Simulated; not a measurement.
# HB2Ru3, PBE: a self-consistent calculation at fixed positions

Program: an electronic-structure code (development build), plane waves with its own PAW datasets. The cell is a known structure type with other elements put in, at an estimated volume. It was generated, and needn't be a real material.

## Input

Lengths are in Å, energies in eV and positions fractional. Keys for the starting density, mixing and convergence are left out.

```yaml
crystal:
  lattice:
    - [4.906212, 0.0, 0.0]
    - [-2.453106, 4.248908, 0.0]
    - [0.0, 0.0, 2.710456]
  atoms:
    - { symbol: H, position: [0.0, 0.0, 0.0] }
    - { symbol: B, position: [0.3333, 0.6667, 0.0] }
    - { symbol: B, position: [0.6666, 0.3333, 0.0] }
    - { symbol: Ru, position: [0.5, 0.0, 0.5] }
    - { symbol: Ru, position: [0.5, 0.5, 0.5] }
    - { symbol: Ru, position: [0.0, 0.5, 0.5] }
kpoints:
  mp_grid: { grid: [4, 4, 7], shift: [0.0, 0.0, 0.0] }
magnetization:
  spin_polarized: false
scf:
  occupations: { method: fermi_dirac, width: 0.0338 }
  lower_state_search: "off"
hamiltonian:
  pseudopotentials: { kind: paw }
  xc: pbe
basis:
  ecutwfc: 420
```

## Result

- Free energy: -17954.5993 eV per cell, -2992.4332 eV per atom (its zero depends on the PAW datasets)
- Energy extrapolated to zero smearing: -17954.5888 eV per cell
- Valence electrons: 55
- k-points at the start of the run: 28
- Spin: not polarised

Electrons near each atom are the smooth valence density's integral over a sphere (radii in Å: H 0.66, B 1.15, Ru 1.40). The spheres may overlap, only waves up to 11 Å⁻¹ are summed, and the values aren't ionic charges.

| Atom | Electrons |
|---|---|
| H 1 | 0.43 |
| B 2 | 4.41 |
| B 3 | 4.41 |
| Ru 4 | 16.46 |
| Ru 5 | 16.46 |
| Ru 6 | 16.46 |

Long-wave Fourier components of the smooth valence density, as its integral over the cell times exp(-iG·r), in electrons:

| h k l | d, Å | Re | Im |
|---|---|---|---|
| 0 1 0 | 4.249 | -13.5 | 0.00 |
| 1 0 0 | 4.249 | -13.5 | 0.00 |
| 1 -1 0 | 4.249 | -13.5 | 0.00 |
| 0 0 1 | 2.711 | -23.1 | 0.00 |
| 1 1 0 | 2.453 | -5.31 | 0.00 |
| 1 -2 0 | 2.453 | -5.31 | 0.00 |
| 2 -1 0 | 2.453 | -5.31 | 0.00 |
| 0 1 1 | 2.285 | 6.63 | 0.00 |
| 0 1 -1 | 2.285 | 6.63 | 0.00 |
| 1 0 1 | 2.285 | 6.63 | 0.00 |
| 1 0 -1 | 2.285 | 6.63 | 0.00 |
| 1 -1 1 | 2.285 | 6.63 | 0.00 |
| 1 -1 -1 | 2.285 | 6.63 | 0.00 |
| 0 2 0 | 2.124 | 18.8 | 0.00 |

This state isn't known to be the ground state.
